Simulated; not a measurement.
# CaCo2, PBE: a self-consistent calculation at fixed positions

Program: an electronic-structure code (development build), plane waves with its own PAW datasets. The cell is disordered. It was generated, and needn't be a real material.

## Input

Lengths are in Å, energies in eV and positions fractional. Keys for the starting density, mixing and convergence are left out.

```yaml
crystal:
  lattice:
    - [4.875046, -0.101171, 0.266152]
    - [0.17328, 3.222864, 0.258459]
    - [0.034525, 0.602127, 3.728686]
  atoms:
    - { symbol: Ca, position: [0.502364, 0.217098, 0.076101] }
    - { symbol: Co, position: [0.144989, 0.956937, 0.679498] }
    - { symbol: Co, position: [0.828332, 0.561768, 0.460217] }
kpoints:
  mp_grid: { grid: [4, 6, 5], shift: [0.0, 0.5, 0.5] }
magnetization:
  spin_polarized: false
scf:
  occupations: { method: fermi_dirac }
  lower_state_search: "off"
hamiltonian:
  pseudopotentials: { kind: paw }
  xc: pbe
basis:
  ecutwfc: 420
```

## Result

- Free energy: -12065.7242 eV per cell, -4021.9081 eV per atom (its zero depends on the PAW datasets)
- Energy extrapolated to zero smearing: -12065.5563 eV per cell
- Valence electrons: 44
- k-points at the start of the run: 60
- Spin: not polarised

Electrons near each atom are the smooth valence density's integral over a sphere (radii in Å: Ca 1.40, Co 1.39). The spheres may overlap, only waves up to 11 Å⁻¹ are summed, and the values aren't ionic charges.

| Atom | Electrons |
|---|---|
| Ca 1 | 8.66 |
| Co 2 | 16.34 |
| Co 3 | 16.38 |

Long-wave Fourier components of the smooth valence density, as its integral over the cell times exp(-iG·r), in electrons:

| h k l | d, Å | Re | Im |
|---|---|---|---|
| 1 0 0 | 4.873 | 8.63 | 1.49 |
| 0 0 1 | 3.664 | -13.5 | 6.03 |
| 0 1 0 | 3.144 | 1.69 | 2.58 |
| 1 0 1 | 3.005 | -2.30 | 1.68 |
| 1 0 -1 | 2.857 | -25.0 | -14.0 |
| 0 1 1 | 2.725 | 2.62 | 2.37 |
| 1 1 0 | 2.671 | -0.61 | -9.59 |
| 1 -1 0 | 2.614 | 2.12 | -27.2 |
| 1 1 1 | 2.441 | 10.0 | 24.3 |
| 2 0 0 | 2.437 | -4.26 | -1.64 |
| 1 -1 -1 | 2.321 | -5.90 | 6.43 |
| 0 1 -1 | 2.148 | 8.92 | -19.1 |
| 2 0 1 | 2.080 | 20.4 | -6.58 |
| 2 0 -1 | 1.982 | -0.96 | -1.37 |

This state isn't known to be the ground state.
